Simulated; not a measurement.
# Tl4, r2SCAN with spin-orbit coupling: a self-consistent calculation at fixed positions

Program: an electronic-structure code (development build), plane waves with its own PAW datasets. The cell is strained, with displaced atoms. It was generated, and needn't be a real material.

## Input

Lengths are in Å, energies in eV and positions fractional. Keys for the starting density, mixing and convergence are left out.

```yaml
crystal:
  lattice:
    - [-4.929966, 0.003076, 4.919077]
    - [4.979499, 0.001088, 4.96861]
    - [-0.000994, 4.949742, 0.002082]
  atoms:
    - { symbol: Tl, position: [0.000962, 0.966304, 0.005276] }
    - { symbol: Tl, position: [0.01309, 0.458913, 0.423523] }
    - { symbol: Tl, position: [0.474815, 0.985858, 0.513073] }
    - { symbol: Tl, position: [0.500634, 0.5186, 0.030309] }
kpoints:
  mp_grid: { grid: [3, 3, 4], shift: [0.0, 0.0, 0.0] }
magnetization:
  noncollinear: true
  spin_orbit: true
scf:
  occupations: { method: cold, width: 0.0158 }
hamiltonian:
  pseudopotentials: { kind: paw_fr }
  xc: r2scan
basis:
  ecutwfc: 500
```

## Result

- Free energy: -45699.7446 eV per cell, -11424.9362 eV per atom (its zero depends on the PAW datasets)
- Energy extrapolated to zero smearing: -45699.7446 eV per cell
- Valence electrons: 52
- k-points at the start of the run: 19
- Spin: spinor wavefunctions, with every site's spin moment under 0.01 μB

Electrons near each atom are the smooth valence density's integral over a sphere (radii in Å: Tl 1.40). The spheres may overlap, only waves up to 11 Å⁻¹ are summed, and the values aren't ionic charges.

| Atom | Electrons |
|---|---|
| Tl 1 | 11.14 |
| Tl 2 | 11.14 |
| Tl 3 | 11.13 |
| Tl 4 | 11.14 |

Long-wave Fourier components of the smooth valence density, as its integral over the cell times exp(-iG·r), in electrons:

| h k l | d, Å | Re | Im |
|---|---|---|---|
| 0 1 0 | 7.034 | 0.15 | 1.82 |
| 1 0 0 | 6.964 | 0.11 | -2.74 |
| 1 -1 0 | 4.955 | 0.31 | 1.61 |
| 0 0 1 | 4.950 | 0.97 | -6.00 |
| 1 1 0 | 4.944 | 0.18 | -3.36 |
| 0 1 1 | 4.049 | -2.04 | 10.2 |
| 0 1 -1 | 4.047 | -0.34 | -1.98 |
| 1 0 1 | 4.036 | 0.82 | -1.41 |
| 1 0 -1 | 4.033 | 1.28 | 5.44 |
| 0 2 0 | 3.517 | 30.0 | 6.81 |
| 1 -1 1 | 3.502 | 31.6 | -1.58 |
| 1 -1 -1 | 3.501 | 28.7 | -3.71 |
| 1 1 1 | 3.499 | 29.6 | 5.11 |
| 1 1 -1 | 3.496 | 30.8 | 2.63 |

This state isn't known to be the ground state.
